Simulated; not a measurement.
# K2SBr6, HSE06: a self-consistent calculation at fixed positions

Program: an electronic-structure code (development build), plane waves with its own PAW datasets. The cell is a known structure type with other elements put in, then strained and with its atoms displaced. It was generated, and needn't be a real material.

## Input

Lengths are in Å, energies in eV and positions fractional. Keys for the starting density, mixing and convergence are left out.

```yaml
crystal:
  lattice:
    - [-0.029882, 5.014861, 5.022498]
    - [5.028902, -0.015276, 5.007892]
    - [5.034764, 5.006116, -0.021138]
  atoms:
    - { symbol: K, position: [0.247088, 0.249388, 0.253876] }
    - { symbol: K, position: [0.745201, 0.753516, 0.745395] }
    - { symbol: S, position: [0.998874, 0.992552, 0.022622] }
    - { symbol: Br, position: [0.741328, 0.239302, 0.250184] }
    - { symbol: Br, position: [0.263501, 0.745532, 0.240049] }
    - { symbol: Br, position: [0.24643, 0.744985, 0.753987] }
    - { symbol: Br, position: [0.757438, 0.24979, 0.743467] }
    - { symbol: Br, position: [0.257592, 0.223933, 0.756672] }
    - { symbol: Br, position: [0.755183, 0.76408, 0.234635] }
kpoints:
  mp_grid: { grid: [2, 2, 2], shift: [0, 0, 0] }
magnetization:
  spin_polarized: false
scf:
  occupations: { method: fermi_dirac }
hamiltonian:
  pseudopotentials: { kind: paw }
  xc: hse06
basis:
  ecutwfc: 420
```

## Result

The hybrid ran on the mesh above. Its free energy and density were then corrected to a 3×3×3 mesh, by adding the change that a PBE run showed between the two meshes.

- Free energy: -20696.3664 eV per cell, -2299.5963 eV per atom (its zero depends on the PAW datasets)
- Valence electrons: 66
- k-points at the start of the run: 8
- Spin: not polarised

Electrons near each atom are the smooth valence density's integral over a sphere (radii in Å: K 1.40, S 1.32, Br 1.40). The spheres may overlap, only waves up to 11 Å⁻¹ are summed, and the values aren't ionic charges.

| Atom | Electrons |
|---|---|
| K 1 | 7.80 |
| K 2 | 7.80 |
| S 3 | 5.10 |
| Br 4 | 6.07 |
| Br 5 | 6.06 |
| Br 6 | 6.05 |
| Br 7 | 6.04 |
| Br 8 | 6.08 |
| Br 9 | 6.10 |

Long-wave Fourier components of the smooth valence density, as its integral over the cell times exp(-iG·r), in electrons:

| h k l | d, Å | Re | Im |
|---|---|---|---|
| 1 0 0 | 5.829 | 4.06 | -0.01 |
| 0 0 1 | 5.815 | 5.19 | -0.40 |
| 0 1 0 | 5.806 | 6.23 | 0.24 |
| 1 1 1 | 5.783 | 5.97 | -0.20 |
| 0 1 1 | 5.047 | 0.40 | 0.67 |
| 1 1 0 | 5.026 | 0.47 | 0.41 |
| 1 0 1 | 5.018 | 0.38 | -0.68 |
| 1 0 -1 | 3.574 | 6.85 | -0.03 |
| 1 -1 0 | 3.567 | 6.83 | 0.39 |
| 0 1 -1 | 3.553 | 7.00 | 1.10 |
| 1 1 2 | 3.550 | 6.86 | -0.95 |
| 2 1 1 | 3.549 | 6.83 | 1.66 |
| 1 2 1 | 3.549 | 7.12 | -1.31 |
| 1 -1 -1 | 3.050 | 1.68 | 0.27 |

This state isn't known to be the ground state.
